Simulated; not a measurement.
# Fe4Si4Lu2, a composed functional: a self-consistent calculation at fixed positions

Program: an electronic-structure code (development build), plane waves with its own PAW datasets. The cell is a stack of two films. It was generated, and needn't be a real material.

## Input

Lengths are in Å, energies in eV and positions fractional. Keys for the starting density, mixing and convergence are left out.

```yaml
crystal:
  lattice:
    - [3.185341, 0.020461, 0.004014]
    - [-1.610388, -2.745024, 0.010091]
    - [0.022225, -0.077356, 17.534948]
  atoms:
    - { symbol: Fe, position: [0.655412, 0.360557, 0.04002] }
    - { symbol: Fe, position: [0.320722, 0.661289, 0.113312] }
    - { symbol: Fe, position: [0.032576, 0.019665, 0.18482] }
    - { symbol: Fe, position: [0.640384, 0.395917, 0.258369] }
    - { symbol: Si, position: [0.124251, 0.923476, 0.56902] }
    - { symbol: Si, position: [0.104823, 0.890242, 0.908194] }
    - { symbol: Si, position: [0.762577, 0.229996, 0.566915] }
    - { symbol: Si, position: [0.773599, 0.218617, 0.899178] }
    - { symbol: Lu, position: [0.449856, 0.587927, 0.396932] }
    - { symbol: Lu, position: [0.462033, 0.582007, 0.738624] }
kpoints:
  mp_grid: { grid: [7, 7, 1], shift: [0.5, 0.5, 0.0] }
magnetization:
  spin_polarized: false
scf:
  occupations: { method: methfessel_paxton, width: 0.1407 }
  lower_state_search: "off"
hamiltonian:
  pseudopotentials: { kind: paw }
  xc: { exchange: b88, correlation: lyp }
basis:
  ecutwfc: 420
```

## Result

- Free energy: -50002.4889 eV per cell, -5000.2489 eV per atom (its zero depends on the PAW datasets)
- Energy extrapolated to zero smearing: -50002.4899 eV per cell
- Valence electrons: 130
- k-points at the start of the run: 25
- Spin: not polarised

Electrons near each atom are the smooth valence density's integral over a sphere (radii in Å: Fe 1.40, Si 1.40, Lu 1.40). The spheres may overlap, only waves up to 11 Å⁻¹ are summed, and the values aren't ionic charges.

| Atom | Electrons |
|---|---|
| Fe 1 | 15.89 |
| Fe 2 | 16.49 |
| Fe 3 | 16.56 |
| Fe 4 | 15.97 |
| Si 5 | 5.06 |
| Si 6 | 5.05 |
| Si 7 | 5.06 |
| Si 8 | 5.10 |
| Lu 9 | 23.07 |
| Lu 10 | 23.00 |

Long-wave Fourier components of the smooth valence density, as its integral over the cell times exp(-iG·r), in electrons:

| h k l | d, Å | Re | Im |
|---|---|---|---|
| 0 0 1 | 17.534 | 10.7 | -27.3 |
| 0 0 2 | 8.767 | -20.0 | -11.4 |
| 0 0 3 | 5.845 | 1.16 | -34.0 |
| 0 0 4 | 4.384 | 4.70 | 10.2 |
| 0 0 5 | 3.507 | 10.8 | 9.61 |
| 0 0 6 | 2.922 | -38.1 | -25.7 |
| 1 -1 0 | 2.768 | 23.4 | 9.04 |
| 1 0 0 | 2.737 | -36.5 | -2.81 |
| 1 -1 -1 | 2.735 | -1.03 | -12.4 |
| 0 1 0 | 2.735 | -36.4 | 8.51 |
| 1 -1 1 | 2.733 | -23.4 | -14.5 |
| 1 0 1 | 2.707 | 11.2 | 0.44 |
| 0 1 1 | 2.705 | -0.72 | -8.88 |
| 1 0 -1 | 2.702 | 6.00 | 8.02 |

This state isn't known to be the ground state.
